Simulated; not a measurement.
# LaFe2O4, r2SCAN: a self-consistent calculation at fixed positions

Program: an electronic-structure code (development build), plane waves with its own PAW datasets. The cell is a known structure type with other elements put in, then strained and with its atoms displaced. It was generated, and needn't be a real material.

## Input

Lengths are in Å, energies in eV and positions fractional. Keys for the starting density, mixing and convergence are left out.

```yaml
crystal:
  lattice:
    - [3.528637, 0.017431, 0.031282]
    - [-1.749222, 3.116674, 0.021064]
    - [-1.683673, 1.135524, 8.58005]
  atoms:
    - { symbol: La, position: [0.023173, 0.026466, 0.009867] }
    - { symbol: Fe, position: [0.216779, 0.840056, 0.631434] }
    - { symbol: Fe, position: [0.707922, 0.115468, 0.349621] }
    - { symbol: O, position: [0.249317, 0.709641, 0.891303] }
    - { symbol: O, position: [0.713819, 0.28389, 0.116327] }
    - { symbol: O, position: [0.075927, 0.870546, 0.364493] }
    - { symbol: O, position: [0.816286, 0.065159, 0.593659] }
kpoints:
  mp_grid: { grid: [6, 6, 2], shift: [0.0, 0.5, 0.0] }
magnetization:
  spin_polarized: true
scf:
  occupations: { method: methfessel_paxton, width: 0.1204 }
hamiltonian:
  pseudopotentials: { kind: paw }
  xc: r2scan
basis:
  ecutwfc: 500
```

## Result

- Free energy: -17514.0967 eV per cell, -2502.0138 eV per atom (its zero depends on the PAW datasets)
- Energy extrapolated to zero smearing: -17514.0957 eV per cell
- Valence electrons: 67
- k-points at the start of the run: 36
- Spin: collinear
- Total spin moment of the cell: about 9.0 μB

Electrons near each atom are the smooth valence density's integral over a sphere (radii in Å: La 1.40, Fe 1.40, O 0.95). The spheres may overlap, only waves up to 11 Å⁻¹ are summed, and the values aren't ionic charges. The spin moments are the program's own, from other spheres that don't overlap.

| Atom | Electrons | Spin moment, μB |
|---|---|---|
| La 1 | 8.66 | 0.01 |
| Fe 2 | 15.42 | 3.45 |
| Fe 3 | 15.65 | 3.59 |
| O 4 | 5.77 | 0.10 |
| O 5 | 5.84 | 0.15 |
| O 6 | 5.72 | 0.37 |
| O 7 | 5.74 | 0.31 |

Long-wave Fourier components of the smooth valence density, as its integral over the cell times exp(-iG·r), in electrons:

| h k l | d, Å | Re | Im |
|---|---|---|---|
| 0 0 1 | 8.581 | -9.35 | -3.07 |
| 0 0 2 | 4.290 | 4.32 | -1.14 |
| 0 1 0 | 3.093 | 24.2 | 2.85 |
| 1 0 0 | 3.073 | 8.60 | 1.16 |
| 0 1 1 | 3.053 | -27.7 | -6.13 |
| 1 -1 -1 | 3.037 | 4.82 | -0.11 |
| 1 0 -1 | 2.982 | -19.5 | -4.27 |
| 1 -1 0 | 2.979 | -20.6 | -2.29 |
| 0 0 3 | 2.860 | 22.6 | 4.96 |
| 1 0 1 | 2.811 | 17.2 | 0.82 |
| 0 1 -1 | 2.785 | 2.86 | -0.49 |
| 1 -1 -2 | 2.760 | 13.4 | 1.39 |
| 0 1 2 | 2.700 | 3.92 | 0.81 |
| 1 -1 1 | 2.635 | 9.52 | 0.80 |

This state isn't known to be the ground state.
